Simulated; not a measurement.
# Pd5Sr, a composed functional: a self-consistent calculation at fixed positions

Program: an electronic-structure code (development build), plane waves with its own PAW datasets. The cell is a known structure type with other elements put in, at an estimated volume. It was generated, and needn't be a real material.

## Input

Lengths are in Å, energies in eV and positions fractional. Keys for the starting density, mixing and convergence are left out.

```yaml
crystal:
  lattice:
    - [2.65121065, 4.5920266, 0.0]
    - [-2.65121065, 4.5920266, 0.0]
    - [0.0, 0.0, 4.23261769]
  atoms:
    - { symbol: Pd, position: [0.3333, 0.3334, 0.0] }
    - { symbol: Pd, position: [0.6666, 0.6667, 0.0] }
    - { symbol: Sr, position: [0.0, 0.0, 0.0] }
    - { symbol: Pd, position: [0.5, 0.5, 0.5] }
    - { symbol: Pd, position: [0.5, 0.0, 0.5] }
    - { symbol: Pd, position: [0.0, 0.5, 0.5] }
kpoints:
  mp_grid: { grid: [4, 4, 4], shift: [0.0, 0.0, 0.0] }
magnetization:
  spin_polarized: false
scf:
  occupations: { method: fermi_dirac }
  lower_state_search: "off"
hamiltonian:
  pseudopotentials: { kind: paw }
  xc: { exchange: { slater: 0.1, b88: 0.9 }, correlation: pbesol }
basis:
  ecutwfc: 420
```

## Result

- Free energy: -38448.3110 eV per cell, -6408.0518 eV per atom (its zero depends on the PAW datasets)
- Energy extrapolated to zero smearing: -38448.2447 eV per cell
- Valence electrons: 100
- k-points at the start of the run: 21
- Spin: not polarised

Electrons near each atom are the smooth valence density's integral over a sphere (radii in Å: Pd 1.40, Sr 1.40). The spheres may overlap, only waves up to 11 Å⁻¹ are summed, and the values aren't ionic charges.

| Atom | Electrons |
|---|---|
| Pd 1 | 17.51 |
| Pd 2 | 17.51 |
| Sr 3 | 8.14 |
| Pd 4 | 17.52 |
| Pd 5 | 17.53 |
| Pd 6 | 17.53 |

Long-wave Fourier components of the smooth valence density, as its integral over the cell times exp(-iG·r), in electrons:

| h k l | d, Å | Re | Im |
|---|---|---|---|
| 0 1 0 | 4.592 | -22.8 | 0.00 |
| 1 0 0 | 4.592 | -22.8 | 0.00 |
| 1 1 0 | 4.592 | -22.8 | 0.00 |
| 0 0 1 | 4.233 | -7.78 | 0.00 |
| 0 1 1 | 3.112 | 4.81 | 0.00 |
| 0 1 -1 | 3.112 | 4.81 | 0.00 |
| 1 0 1 | 3.112 | 4.81 | 0.00 |
| 1 0 -1 | 3.112 | 4.81 | 0.00 |
| 1 1 1 | 3.112 | 4.82 | 0.00 |
| 1 1 -1 | 3.112 | 4.82 | 0.00 |
| 1 -1 0 | 2.651 | 14.2 | 0.01 |
| 1 2 0 | 2.651 | 14.2 | -0.01 |
| 2 1 0 | 2.651 | 14.2 | 0.01 |
| 0 2 0 | 2.296 | 20.9 | 0.01 |

This state isn't known to be the ground state.
